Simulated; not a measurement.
# Sc3SnSi, r2SCAN: a self-consistent calculation at fixed positions

Program: an electronic-structure code (development build), plane waves with its own PAW datasets. The cell is a known structure type with other elements put in, then strained and with its atoms displaced. It was generated, and needn't be a real material.

## Input

Lengths are in Å, energies in eV and positions fractional. Keys for the starting density, mixing and convergence are left out.

```yaml
crystal:
  lattice:
    - [4.674047, -0.003863, 0.008259]
    - [-0.003863, 4.573693, -0.044253]
    - [0.008259, -0.044253, 4.788655]
  atoms:
    - { symbol: Sc, position: [0.015221, 0.496718, 0.501873] }
    - { symbol: Sc, position: [0.495291, 0.0009, 0.51808] }
    - { symbol: Sc, position: [0.504151, 0.502714, 0.012248] }
    - { symbol: Sn, position: [0.98424, 0.992919, 0.00488] }
    - { symbol: Si, position: [0.497954, 0.497431, 0.50384] }
kpoints:
  mp_grid: { grid: [4, 4, 4], shift: [0.0, 0.5, 0.5] }
magnetization:
  spin_polarized: false
scf:
  occupations: { method: fermi_dirac }
  lower_state_search: "off"
hamiltonian:
  pseudopotentials: { kind: paw }
  xc: r2scan
basis:
  ecutwfc: 500
```

## Result

- Free energy: -13100.7631 eV per cell, -2620.1526 eV per atom (its zero depends on the PAW datasets)
- Energy extrapolated to zero smearing: -13100.7277 eV per cell
- Valence electrons: 51
- k-points at the start of the run: 32
- Spin: not polarised

Electrons near each atom are the smooth valence density's integral over a sphere (radii in Å: Sc 1.40, Sn 1.40, Si 1.40). The spheres may overlap, only waves up to 11 Å⁻¹ are summed, and the values aren't ionic charges.

| Atom | Electrons |
|---|---|
| Sc 1 | 9.81 |
| Sc 2 | 9.87 |
| Sc 3 | 9.73 |
| Sn 4 | 12.28 |
| Si 5 | 4.41 |

Long-wave Fourier components of the smooth valence density, as its integral over the cell times exp(-iG·r), in electrons:

| h k l | d, Å | Re | Im |
|---|---|---|---|
| 0 0 1 | 4.788 | -0.13 | 0.14 |
| 1 0 0 | 4.674 | -0.21 | 0.20 |
| 0 1 0 | 4.573 | -0.09 | 0.36 |
| 1 0 1 | 3.350 | 3.80 | 1.49 |
| 1 0 -1 | 3.339 | 3.63 | 2.45 |
| 0 1 -1 | 3.339 | 3.77 | -0.19 |
| 0 1 1 | 3.276 | 3.72 | 1.62 |
| 1 -1 0 | 3.271 | 3.63 | 0.97 |
| 1 1 0 | 3.266 | 3.50 | 1.37 |
| 1 -1 1 | 2.721 | 23.8 | -1.51 |
| 1 1 -1 | 2.712 | 23.7 | 1.84 |
| 1 1 1 | 2.684 | 23.5 | -0.89 |
| 1 -1 -1 | 2.681 | 23.5 | 1.24 |
| 0 0 2 | 2.394 | 21.9 | -2.44 |

This state isn't known to be the ground state.
